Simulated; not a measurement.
# CrCl6Mg, r2SCAN +U: a self-consistent calculation at fixed positions

Program: an electronic-structure code (development build), plane waves with its own PAW datasets. The cell is a known structure type with other elements put in, at an estimated volume. It was generated, and needn't be a real material.

## Input

Lengths are in Å, energies in eV and positions fractional. Keys for the starting density, mixing and convergence are left out.

```yaml
crystal:
  lattice:
    - [6.511706, 0.0, 0.0]
    - [-3.255853, 5.639309, 0.0]
    - [0.0, -3.759535, 5.603572]
  atoms:
    - { symbol: Cr, position: [0.0, 0.0, 0.0] }
    - { symbol: Cl, position: [0.245, 0.9, 0.76] }
    - { symbol: Cl, position: [0.86, 0.105, 0.76] }
    - { symbol: Cl, position: [0.655, 0.515, 0.76] }
    - { symbol: Cl, position: [0.755, 0.1, 0.24] }
    - { symbol: Cl, position: [0.14, 0.895, 0.24] }
    - { symbol: Cl, position: [0.345, 0.485, 0.24] }
    - { symbol: Mg, position: [0.5, 0.0, 0.5] }
kpoints:
  mp_grid: { grid: [4, 4, 3], shift: [0.0, 0.0, 0.0] }
magnetization:
  spin_polarized: false
scf:
  occupations: { method: fermi_dirac }
  lower_state_search: "off"
hamiltonian:
  pseudopotentials: { kind: paw }
  xc: r2scan
  hubbard:
    projectors: all-electron-ortho-atomic
    sites: [{ species: Cr, l: d, u_eff: 1.95 }]
basis:
  ecutwfc: 500
```

## Result

- Free energy: -11817.5096 eV per cell, -1477.1887 eV per atom (its zero depends on the PAW datasets)
- Energy extrapolated to zero smearing: -11817.3870 eV per cell
- Valence electrons: 66
- k-points at the start of the run: 26
- Spin: not polarised

Electrons near each atom are the smooth valence density's integral over a sphere (radii in Å: Cr 1.40, Cl 1.28, Mg 1.40). The spheres may overlap, only waves up to 11 Å⁻¹ are summed, and the values aren't ionic charges.

| Atom | Electrons |
|---|---|
| Cr 1 | 13.14 |
| Cl 2 | 6.21 |
| Cl 3 | 6.20 |
| Cl 4 | 6.20 |
| Cl 5 | 6.21 |
| Cl 6 | 6.20 |
| Cl 7 | 6.20 |
| Mg 8 | 8.91 |

Eigenvalues of the Hubbard occupation matrices (for one spin):

- Cr 1 3d: 0.21 0.34 0.35 0.67 0.69

Long-wave Fourier components of the smooth valence density, as its integral over the cell times exp(-iG·r), in electrons:

| h k l | d, Å | Re | Im |
|---|---|---|---|
| 0 0 1 | 5.604 | 5.61 | 0.00 |
| 0 1 -1 | 5.346 | 4.57 | 0.00 |
| 1 0 0 | 5.346 | 4.57 | 0.00 |
| 1 -1 0 | 5.346 | 4.57 | 0.00 |
| 0 1 0 | 4.683 | 25.7 | 0.00 |
| 1 0 -1 | 4.683 | 25.7 | 0.00 |
| 1 -1 1 | 4.683 | 25.7 | 0.00 |
| 0 1 -2 | 3.370 | 12.3 | 0.00 |
| 1 0 1 | 3.370 | 12.3 | 0.00 |
| 1 -1 -1 | 3.370 | 12.3 | 0.00 |
| 1 1 -1 | 3.256 | 6.64 | 0.00 |
| 1 -2 1 | 3.256 | 6.64 | 0.00 |
| 2 -1 0 | 3.256 | 6.64 | 0.00 |
| 0 1 1 | 2.888 | 1.85 | 0.00 |

A later search on this cell and these settings reached a state 6.0 meV per atom lower, so the state above isn't the ground state.
